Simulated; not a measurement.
# OsGa2, PBE with spin-orbit coupling: a self-consistent calculation at fixed positions

Program: an electronic-structure code (development build), plane waves with its own PAW datasets. The cell is a known structure type with other elements put in, at an estimated volume. It was generated, and needn't be a real material.

## Input

Lengths are in Å, energies in eV and positions fractional. Keys for the starting density, mixing and convergence are left out.

```yaml
crystal:
  lattice:
    - [3.32894988, 0.0, 0.0]
    - [-1.66447545, 2.88295565, 0.0]
    - [-1.66447545, 0.96098252, 5.39127114]
  atoms:
    - { symbol: Os, position: [0.0, 0.0, 0.0], spin: 2, spin_axis: [-0.29081, 0.1679, 0.94193] }
    - { symbol: Ga, position: [0.58833, 0.41167, 0.765] }
    - { symbol: Ga, position: [0.41167, 0.58833, 0.235] }
kpoints:
  mp_grid: { grid: [6, 6, 4], shift: [0.0, 0.0, 0.5] }
magnetization:
  noncollinear: true
  spin_orbit: true
scf:
  occupations: { method: methfessel_paxton, width: 0.0186 }
hamiltonian:
  pseudopotentials: { kind: paw_fr }
  xc: pbe
basis:
  ecutwfc: 420
```

## Result

- Free energy: -18976.9496 eV per cell, -6325.6499 eV per atom (its zero depends on the PAW datasets)
- Energy extrapolated to zero smearing: -18976.9496 eV per cell
- Valence electrons: 42
- k-points at the start of the run: 72
- Spin: spinor wavefunctions
- Total spin moment of the cell: about (0.0, 0.0, 0.0) μB

Electrons near each atom are the smooth valence density's integral over a sphere (radii in Å: Os 1.40, Ga 1.40). The spheres may overlap, only waves up to 11 Å⁻¹ are summed, and the values aren't ionic charges. The spin moments are the program's own, under a smooth weight round each atom that overlaps its neighbours', so an atom can show some of a neighbour's spin and they needn't add up to the total.

| Atom | Electrons | Spin moment (x, y, z), μB |
|---|---|---|
| Os 1 | 15.44 | 0.00, 0.00, 0.02 |
| Ga 2 | 12.67 | 0.00, 0.00, 0.00 |
| Ga 3 | 12.67 | 0.00, 0.00, 0.00 |

Long-wave Fourier components of the smooth valence density, as its integral over the cell times exp(-iG·r), in electrons:

| h k l | d, Å | Re | Im |
|---|---|---|---|
| 0 0 1 | 5.391 | 15.5 | 0.00 |
| 0 1 0 | 2.838 | -6.24 | 0.00 |
| 1 -1 -1 | 2.838 | -6.24 | 0.00 |
| 1 0 0 | 2.838 | -6.24 | 0.00 |
| 1 -1 0 | 2.716 | 15.7 | 0.00 |
| 1 0 -1 | 2.716 | 15.7 | 0.00 |
| 0 1 1 | 2.716 | 15.7 | 0.00 |
| 0 0 2 | 2.696 | -8.72 | 0.00 |
| 0 1 -1 | 2.347 | -2.78 | 0.00 |
| 1 -1 -2 | 2.347 | -2.79 | 0.00 |
| 1 0 1 | 2.347 | -2.78 | 0.00 |
| 1 -1 1 | 2.152 | 19.5 | 0.00 |
| 1 0 -2 | 2.152 | 19.5 | 0.00 |
| 0 1 2 | 2.152 | 19.5 | 0.00 |

This state isn't known to be the ground state.
